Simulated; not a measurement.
# YbPd2Si2, a composed functional: a self-consistent calculation at fixed positions

Program: an electronic-structure code (development build), plane waves with its own PAW datasets. The cell matches entry 1538947 of the Crystallography Open Database, at 0.966 times its volume per atom.

## Input

Lengths are in Å, energies in eV and positions fractional. Keys for the starting density, mixing and convergence are left out.

```yaml
crystal:
  lattice:
    - [-2.02564245, 2.02564245, 4.88319224]
    - [2.02564245, -2.02564245, 4.88319224]
    - [2.02564245, 2.02564245, -4.88319224]
  atoms:
    - { symbol: Yb, position: [0.0, 0.0, 0.0] }
    - { symbol: Pd, position: [0.75, 0.25, 0.5] }
    - { symbol: Pd, position: [0.25, 0.75, 0.5] }
    - { symbol: Si, position: [0.375, 0.375, 0.0] }
    - { symbol: Si, position: [0.625, 0.625, 0.0] }
kpoints:
  mp_grid: { grid: [5, 5, 6], shift: [0.5, 0.5, 0.5] }
magnetization:
  spin_polarized: false
scf:
  occupations: { method: fermi_dirac }
  lower_state_search: standard
hamiltonian:
  pseudopotentials: { kind: paw }
  xc: { exchange: r2scan, correlation: pbe }
basis:
  ecutwfc: 500
```

## Result

- Free energy: -29056.3564 eV per cell, -5811.2713 eV per atom (its zero depends on the PAW datasets)
- Energy extrapolated to zero smearing: -29056.2758 eV per cell
- Valence electrons: 68
- k-points at the start of the run: 45
- Spin: not polarised

Electrons near each atom are the smooth valence density's integral over a sphere (radii in Å: Yb 1.40, Pd 1.40, Si 1.40). The spheres may overlap, only waves up to 11 Å⁻¹ are summed, and the values aren't ionic charges.

| Atom | Electrons |
|---|---|
| Yb 1 | 22.04 |
| Pd 2 | 17.79 |
| Pd 3 | 17.79 |
| Si 4 | 3.94 |
| Si 5 | 3.94 |

Long-wave Fourier components of the smooth valence density, as its integral over the cell times exp(-iG·r), in electrons:

| h k l | d, Å | Re | Im |
|---|---|---|---|
| 1 1 -1 | 4.883 | -9.91 | 0.00 |
| 0 1 0 | 3.742 | 15.9 | 0.00 |
| 0 1 -1 | 3.742 | 15.9 | 0.00 |
| 1 0 0 | 3.742 | 15.9 | 0.00 |
| 1 0 -1 | 3.742 | 15.9 | 0.00 |
| 0 0 1 | 2.865 | -4.67 | 0.00 |
| 1 -1 0 | 2.865 | -4.67 | 0.00 |
| 1 2 -2 | 2.538 | 15.5 | 0.00 |
| 1 2 -1 | 2.538 | 15.5 | 0.00 |
| 2 1 -2 | 2.538 | 15.5 | 0.00 |
| 2 1 -1 | 2.538 | 15.5 | 0.00 |
| 0 2 -1 | 2.471 | 33.8 | 0.00 |
| 1 1 0 | 2.471 | 33.8 | 0.00 |
| 1 1 -2 | 2.471 | 33.8 | 0.00 |

This state isn't known to be the ground state.
